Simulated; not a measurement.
# GdPd3Rh, PBE0: a self-consistent calculation at fixed positions

Program: an electronic-structure code (development build), plane waves with its own PAW datasets. The cell is a known structure type with other elements put in, at an estimated volume. It was generated, and needn't be a real material.

## Input

Lengths are in Å, energies in eV and positions fractional. Keys for the starting density, mixing and convergence are left out.

```yaml
crystal:
  lattice:
    - [4.263409, 0.0, 0.0]
    - [0.0, 4.263409, 0.0]
    - [0.0, 0.0, 4.263409]
  atoms:
    - { symbol: Gd, position: [0.0, 0.0, 0.0] }
    - { symbol: Pd, position: [0.0, 0.5, 0.5] }
    - { symbol: Pd, position: [0.5, 0.0, 0.5] }
    - { symbol: Pd, position: [0.5, 0.5, 0.0] }
    - { symbol: Rh, position: [0.5, 0.5, 0.5] }
kpoints:
  mp_grid: { grid: [3, 3, 3], shift: [0, 0, 0] }
magnetization:
  spin_polarized: false
scf:
  occupations: { method: cold, width: 0.0389 }
hamiltonian:
  pseudopotentials: { kind: paw }
  xc: pbe0
basis:
  ecutwfc: 420
```

## Result

The hybrid ran on the mesh above. Its free energy and density were then corrected to a 4×4×4 mesh, by adding the change that a PBE run showed between the two meshes.

- Free energy: -36644.5599 eV per cell, -7328.9120 eV per atom (its zero depends on the PAW datasets)
- Valence electrons: 89
- Spin: not polarised

Electrons near each atom are the smooth valence density's integral over a sphere (radii in Å: Gd 1.40, Pd 1.40, Rh 1.40). The spheres may overlap, only waves up to 11 Å⁻¹ are summed, and the values aren't ionic charges.

| Atom | Electrons |
|---|---|
| Gd 1 | 16.02 |
| Pd 2 | 18.23 |
| Pd 3 | 18.22 |
| Pd 4 | 18.23 |
| Rh 5 | 18.61 |

Long-wave Fourier components of the smooth valence density, as its integral over the cell times exp(-iG·r), in electrons:

| h k l | d, Å | Re | Im |
|---|---|---|---|
| 0 0 1 | 4.263 | -14.3 | 0.00 |
| 0 1 0 | 4.263 | -14.3 | 0.00 |
| 1 0 0 | 4.263 | -14.3 | 0.00 |
| 0 1 1 | 3.015 | 9.67 | 0.00 |
| 0 1 -1 | 3.015 | 9.67 | 0.00 |
| 1 0 1 | 3.015 | 9.66 | 0.00 |
| 1 0 -1 | 3.015 | 9.66 | 0.00 |
| 1 1 0 | 3.015 | 9.68 | 0.00 |
| 1 -1 0 | 3.015 | 9.68 | 0.00 |
| 1 1 1 | 2.462 | 29.0 | 0.00 |
| 1 1 -1 | 2.462 | 29.1 | 0.00 |
| 1 -1 1 | 2.462 | 29.1 | 0.00 |
| 1 -1 -1 | 2.462 | 29.1 | 0.00 |
| 0 0 2 | 2.132 | 39.1 | 0.00 |

This state isn't known to be the ground state.
